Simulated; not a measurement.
# Si2Cd2Y2, r2SCAN: a self-consistent calculation at fixed positions

Program: an electronic-structure code (development build), plane waves with its own PAW datasets. The cell is a known structure type with other elements put in, at an estimated volume. It was generated, and needn't be a real material.

## Input

Lengths are in Å, energies in eV and positions fractional. Keys for the starting density, mixing and convergence are left out.

```yaml
crystal:
  lattice:
    - [2.231057, 3.864302, 0.0]
    - [-2.231057, 3.864302, 0.0]
    - [0.0, 0.0, 7.394968]
  atoms:
    - { symbol: Si, position: [0.3333, 0.3334, 0.825] }
    - { symbol: Si, position: [0.6666, 0.6667, 0.325] }
    - { symbol: Cd, position: [0.3333, 0.3334, 0.25] }
    - { symbol: Cd, position: [0.6666, 0.6667, 0.75] }
    - { symbol: "Y", position: [0.0, 0.0, 0.0341] }
    - { symbol: "Y", position: [0.0, 0.0, 0.5341] }
kpoints:
  mp_grid: { grid: [5, 5, 3], shift: [0.0, 0.0, 0.0] }
magnetization:
  spin_polarized: false
scf:
  occupations: { method: methfessel_paxton, width: 0.1551 }
  lower_state_search: "off"
hamiltonian:
  pseudopotentials: { kind: paw }
  xc: r2scan
basis:
  ecutwfc: 500
```

## Result

- Free energy: -25536.3447 eV per cell, -4256.0574 eV per atom (its zero depends on the PAW datasets)
- Energy extrapolated to zero smearing: -25536.3437 eV per cell
- Valence electrons: 70
- k-points at the start of the run: 24
- Spin: not polarised

Electrons near each atom are the smooth valence density's integral over a sphere (radii in Å: Si 1.40, Cd 1.40, Y 1.40). The spheres may overlap, only waves up to 11 Å⁻¹ are summed, and the values aren't ionic charges.

| Atom | Electrons |
|---|---|
| Si 1 | 3.32 |
| Si 2 | 3.32 |
| Cd 3 | 19.00 |
| Cd 4 | 19.00 |
| Y 5 | 8.88 |
| Y 6 | 8.88 |

Long-wave Fourier components of the smooth valence density, as its integral over the cell times exp(-iG·r), in electrons:

| h k l | d, Å | Re | Im |
|---|---|---|---|
| 0 1 0 | 3.864 | -4.01 | 0.01 |
| 1 0 0 | 3.864 | -4.01 | -0.01 |
| 1 1 0 | 3.864 | -4.00 | 0.00 |
| 0 0 2 | 3.697 | -20.7 | -2.52 |
| 0 1 1 | 3.425 | -22.9 | -1.19 |
| 0 1 -1 | 3.425 | 22.9 | -1.20 |
| 1 0 1 | 3.425 | -22.9 | -1.20 |
| 1 0 -1 | 3.425 | 22.9 | -1.19 |
| 1 1 1 | 3.425 | 23.0 | 1.20 |
| 1 1 -1 | 3.425 | -23.0 | 1.20 |
| 0 1 2 | 2.671 | 20.9 | -4.27 |
| 0 1 -2 | 2.671 | 20.9 | 4.26 |
| 1 0 2 | 2.671 | 20.9 | -4.26 |
| 1 0 -2 | 2.671 | 20.9 | 4.27 |

This state isn't known to be the ground state.
